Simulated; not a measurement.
# Mo2Rb4O8, PBE: a self-consistent calculation at fixed positions

Program: an electronic-structure code (development build), plane waves with its own PAW datasets. The cell is a slab in vacuum. It was generated, and needn't be a real material.

## Input

Lengths are in Å, energies in eV and positions fractional. Keys for the starting density, mixing and convergence are left out.

```yaml
crystal:
  lattice:
    - [6.068489, 0.0, 0.0]
    - [-0.057129, -7.66585, 0.0]
    - [0.0, 0.0, 20.88740605]
  atoms:
    - { symbol: Mo, position: [0.756588, 0.085149, 0.59777069] }
    - { symbol: Mo, position: [0.752204, 0.282192, 0.40222931] }
    - { symbol: Rb, position: [0.255914, 0.955764, 0.50829181] }
    - { symbol: Rb, position: [0.248546, 0.409288, 0.49056997] }
    - { symbol: O, position: [0.25825, 0.685995, 0.41014422] }
    - { symbol: O, position: [0.261639, 0.682334, 0.59118885] }
    - { symbol: O, position: [0.748045, 0.892803, 0.54860812] }
    - { symbol: O, position: [0.74828, 0.478989, 0.45474336] }
    - { symbol: Rb, position: [0.745982, 0.799654, 0.41604599] }
    - { symbol: Rb, position: [0.755838, 0.559394, 0.58521261] }
    - { symbol: O, position: [0.994226, 0.217284, 0.57693735] }
    - { symbol: O, position: [0.996744, 0.156403, 0.4223728] }
    - { symbol: O, position: [0.508595, 0.156419, 0.41948172] }
    - { symbol: O, position: [0.515275, 0.215468, 0.58008721] }
kpoints:
  mp_grid: { grid: [3, 3, 1], shift: [0.0, 0.5, 0.0] }
magnetization:
  spin_polarized: false
scf:
  occupations: { method: fermi_dirac }
hamiltonian:
  pseudopotentials: { kind: paw }
  xc: pbe
basis:
  ecutwfc: 420
```

## Result

- Free energy: -27516.7275 eV per cell, -1965.4805 eV per atom (its zero depends on the PAW datasets)
- Energy extrapolated to zero smearing: -27516.3830 eV per cell
- Valence electrons: 112
- k-points at the start of the run: 5
- Spin: not polarised

Electrons near each atom are the smooth valence density's integral over a sphere (radii in Å: Mo 1.40, Rb 1.40, O 0.95). The spheres may overlap, only waves up to 11 Å⁻¹ are summed, and the values aren't ionic charges.

| Atom | Electrons |
|---|---|
| Mo 1 | 13.53 |
| Mo 2 | 13.39 |
| Rb 3 | 7.49 |
| Rb 4 | 7.50 |
| O 5 | 5.32 |
| O 6 | 5.31 |
| O 7 | 5.65 |
| O 8 | 5.60 |
| Rb 9 | 7.47 |
| Rb 10 | 7.47 |
| O 11 | 5.62 |
| O 12 | 5.60 |
| O 13 | 5.62 |
| O 14 | 5.61 |

Long-wave Fourier components of the smooth valence density, as its integral over the cell times exp(-iG·r), in electrons:

| h k l | d, Å | Re | Im |
|---|---|---|---|
| 0 0 1 | 20.887 | -97.9 | 0.12 |
| 0 0 2 | 10.444 | 61.1 | -0.15 |
| 0 1 0 | 7.666 | 7.11 | -17.6 |
| 0 1 1 | 7.197 | -7.93 | 19.2 |
| 0 1 -1 | 7.197 | -4.02 | 10.4 |
| 0 0 3 | 6.963 | -15.8 | 0.04 |
| 0 1 2 | 6.180 | 6.25 | -15.1 |
| 0 1 -2 | 6.180 | -0.18 | -0.36 |
| 1 0 0 | 6.068 | -0.32 | 23.6 |
| 1 0 1 | 5.827 | -0.10 | -18.3 |
| 1 0 -1 | 5.827 | 0.55 | -18.9 |
| 1 0 2 | 5.247 | 0.59 | 5.37 |
| 1 0 -2 | 5.247 | -0.54 | 6.32 |
| 0 0 4 | 5.222 | -22.8 | 0.18 |

This state isn't known to be the ground state.
